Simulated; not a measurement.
# B4Ca2RbCl, PBE: a self-consistent calculation at fixed positions

Program: an electronic-structure code (development build), plane waves with its own PAW datasets. The cell is a stack of two films. It was generated, and needn't be a real material.

## Input

Lengths are in Å, energies in eV and positions fractional. Keys for the starting density, mixing and convergence are left out.

```yaml
crystal:
  lattice:
    - [3.694216, -0.013122, 0.050537]
    - [0.012198, -3.477502, 0.01433]
    - [0.130721, -0.039876, 9.527732]
  atoms:
    - { symbol: B, position: [0.242214, 0.900019, 0.1367] }
    - { symbol: B, position: [0.22722, 0.402343, 0.412493] }
    - { symbol: B, position: [0.228596, 0.400753, 0.228865] }
    - { symbol: B, position: [0.235395, 0.889327, 0.500079] }
    - { symbol: Ca, position: [0.743371, 0.405915, 0.045672] }
    - { symbol: Ca, position: [0.746316, 0.883062, 0.321211] }
    - { symbol: Rb, position: [0.591833, 0.368019, 0.67367] }
    - { symbol: Cl, position: [0.078136, 0.887123, 0.880361] }
kpoints:
  mp_grid: { grid: [5, 5, 2], shift: [0.0, 0.5, 0.5] }
magnetization:
  spin_polarized: false
scf:
  occupations: { method: fermi_dirac }
  lower_state_search: "off"
hamiltonian:
  pseudopotentials: { kind: paw }
  xc: pbe
basis:
  ecutwfc: 420
```

## Result

- Free energy: -8603.5430 eV per cell, -1075.4429 eV per atom (its zero depends on the PAW datasets)
- Energy extrapolated to zero smearing: -8603.4790 eV per cell
- Valence electrons: 48
- k-points at the start of the run: 25
- Spin: not polarised

Electrons near each atom are the smooth valence density's integral over a sphere (radii in Å: B 1.15, Ca 1.40, Rb 1.40, Cl 1.28). The spheres may overlap, only waves up to 11 Å⁻¹ are summed, and the values aren't ionic charges.

| Atom | Electrons |
|---|---|
| B 1 | 2.72 |
| B 2 | 2.89 |
| B 3 | 2.97 |
| B 4 | 2.63 |
| Ca 5 | 8.78 |
| Ca 6 | 8.89 |
| Rb 7 | 7.58 |
| Cl 8 | 6.29 |

Long-wave Fourier components of the smooth valence density, as its integral over the cell times exp(-iG·r), in electrons:

| h k l | d, Å | Re | Im |
|---|---|---|---|
| 0 0 1 | 9.525 | 2.83 | -5.71 |
| 0 0 2 | 4.762 | -0.96 | 0.99 |
| 1 0 0 | 3.693 | -0.08 | 6.84 |
| 0 1 0 | 3.477 | -0.76 | -0.02 |
| 1 0 1 | 3.475 | 6.85 | 1.19 |
| 1 0 -1 | 3.412 | 1.37 | 3.75 |
| 0 1 1 | 3.275 | 0.73 | -3.65 |
| 0 1 -1 | 3.258 | -5.85 | 1.07 |
| 0 0 3 | 3.175 | 8.28 | -1.81 |
| 1 0 2 | 2.958 | 3.73 | 5.35 |
| 1 0 -2 | 2.881 | 0.40 | -6.31 |
| 0 1 2 | 2.819 | -10.9 | 6.49 |
| 0 1 -2 | 2.797 | 4.33 | -10.3 |
| 1 1 0 | 2.540 | 5.06 | 1.07 |

This state isn't known to be the ground state.
